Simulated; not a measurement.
# IrS4Ni2Ge, PBE with spin-orbit coupling: a self-consistent calculation at fixed positions

Program: an electronic-structure code (development build), plane waves with its own PAW datasets. The cell is a crystal's, with a point defect. It was generated, and needn't be a real material.

## Input

Lengths are in Å, energies in eV and positions fractional. Keys for the starting density, mixing and convergence are left out.

```yaml
crystal:
  lattice:
    - [-0.013605, 5.296314, 0.069199]
    - [5.223918, -0.013605, -0.03263]
    - [2.637416, 2.572942, -5.191365]
  atoms:
    - { symbol: Ir, position: [0.993265, 0.005064, 0.003448], spin: 1, spin_axis: [0.4143, 0.40417, -0.81548] }
    - { symbol: S, position: [0.38365, 0.376029, 0.736453] }
    - { symbol: S, position: [0.616896, 0.126659, 0.256886] }
    - { symbol: S, position: [0.878177, 0.873542, 0.737977] }
    - { symbol: S, position: [0.12934, 0.621022, 0.257583] }
    - { symbol: Ni, position: [0.749199, 0.252511, 0.491373], spin: 2, spin_axis: [0.4143, 0.40417, -0.81548] }
    - { symbol: Ni, position: [0.2532, 0.753388, 0.494784], spin: 2, spin_axis: [0.4143, 0.40417, -0.81548] }
    - { symbol: Ge, position: [0.490338, 0.492897, 0.005561] }
kpoints:
  mp_grid: { grid: [4, 4, 4], shift: [0.5, 0.5, 0.0] }
magnetization:
  noncollinear: true
  spin_orbit: true
scf:
  occupations: { method: gaussian, width: 0.0961 }
hamiltonian:
  pseudopotentials: { kind: paw_fr }
  xc: pbe
basis:
  ecutwfc: 420
```

## Result

- Free energy: -31551.7789 eV per cell, -3943.9724 eV per atom (its zero depends on the PAW datasets)
- Energy extrapolated to zero smearing: -31551.7646 eV per cell
- Valence electrons: 91
- k-points at the start of the run: 64
- Spin: spinor wavefunctions, with every site's spin moment under 0.01 μB

Electrons near each atom are the smooth valence density's integral over a sphere (radii in Å: Ir 1.40, S 1.32, Ni 1.38, Ge 1.40). The spheres may overlap, only waves up to 11 Å⁻¹ are summed, and the values aren't ionic charges.

| Atom | Electrons |
|---|---|
| Ir 1 | 16.11 |
| S 2 | 5.57 |
| S 3 | 5.66 |
| S 4 | 5.52 |
| S 5 | 5.59 |
| Ni 6 | 17.90 |
| Ni 7 | 17.92 |
| Ge 8 | 13.24 |

Long-wave Fourier components of the smooth valence density, as its integral over the cell times exp(-iG·r), in electrons:

| h k l | d, Å | Re | Im |
|---|---|---|---|
| 0 0 1 | 5.208 | -7.57 | -2.14 |
| 1 0 0 | 4.771 | 1.13 | -0.26 |
| 0 1 1 | 4.693 | 1.26 | -0.76 |
| 1 0 1 | 4.671 | 2.24 | 0.19 |
| 0 1 0 | 4.646 | 1.74 | -1.00 |
| 1 -1 0 | 3.728 | -7.30 | 0.42 |
| 1 1 1 | 3.709 | -7.29 | -0.40 |
| 1 -1 -1 | 3.071 | 46.9 | -10.1 |
| 1 1 0 | 3.035 | 47.0 | 10.9 |
| 1 1 2 | 3.008 | 47.0 | -8.60 |
| 1 -1 1 | 2.993 | 46.6 | 12.0 |
| 1 0 -1 | 2.939 | 0.55 | -0.35 |
| 0 1 2 | 2.908 | 0.86 | -0.38 |
| 0 1 -1 | 2.875 | 0.50 | -0.88 |

This state isn't known to be the ground state.
